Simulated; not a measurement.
# AlH, CAM-B3LYP: a self-consistent calculation at fixed positions

Program: an electronic-structure code (development build), plane waves with its own PAW datasets. The cell is a known structure type with other elements put in, at an estimated volume. It was generated, and needn't be a real material.

## Input

Lengths are in Å, energies in eV and positions fractional. Keys for the starting density, mixing and convergence are left out.

```yaml
crystal:
  lattice:
    - [0.0, 2.242355, 2.242355]
    - [2.242355, 0.0, 2.242355]
    - [2.242355, 2.242355, 0.0]
  atoms:
    - { symbol: Al, position: [0.0, 0.0, 0.0] }
    - { symbol: H, position: [0.5, 0.5, 0.5] }
kpoints:
  mp_grid: { grid: [4, 4, 4], shift: [0, 0, 0] }
magnetization:
  spin_polarized: false
scf:
  occupations: { method: fermi_dirac, width: 0.0356 }
hamiltonian:
  pseudopotentials: { kind: paw }
  xc: cam_b3lyp
basis:
  ecutwfc: 420
```

## Result

The hybrid ran on the mesh above. Its free energy and density were then corrected to a 7×7×7 mesh, by adding the change that a BLYP run showed between the two meshes.

- Free energy: -555.0823 eV per cell, -277.5411 eV per atom (its zero depends on the PAW datasets)
- Valence electrons: 4
- k-points at the start of the run: 8
- Spin: not polarised

Electrons near each atom are the smooth valence density's integral over a sphere (radii in Å: Al 1.40, H 0.66). The spheres may overlap, only waves up to 11 Å⁻¹ are summed, and the values aren't ionic charges.

| Atom | Electrons |
|---|---|
| Al 1 | 1.87 |
| H 2 | 0.60 |

Long-wave Fourier components of the smooth valence density, as its integral over the cell times exp(-iG·r), in electrons:

| h k l | d, Å | Re | Im |
|---|---|---|---|
| 1 1 1 | 2.589 | -0.43 | 0.00 |
| 0 0 1 | 2.589 | -0.43 | 0.00 |
| 0 1 0 | 2.589 | -0.43 | 0.00 |
| 1 0 0 | 2.589 | -0.43 | 0.00 |
| 0 1 1 | 2.242 | 0.48 | 0.00 |
| 1 0 1 | 2.242 | 0.48 | 0.00 |
| 1 1 0 | 2.242 | 0.48 | 0.00 |
| 0 1 -1 | 1.586 | 0.14 | 0.00 |
| 1 0 -1 | 1.586 | 0.14 | 0.00 |
| 1 1 2 | 1.586 | 0.14 | 0.00 |
| 1 2 1 | 1.586 | 0.14 | 0.00 |
| 1 -1 0 | 1.586 | 0.14 | 0.00 |
| 2 1 1 | 1.586 | 0.14 | 0.00 |
| 0 1 2 | 1.352 | -0.23 | 0.00 |

A later search on this cell and these settings reached a state 27 meV per atom lower, so the state above isn't the ground state.
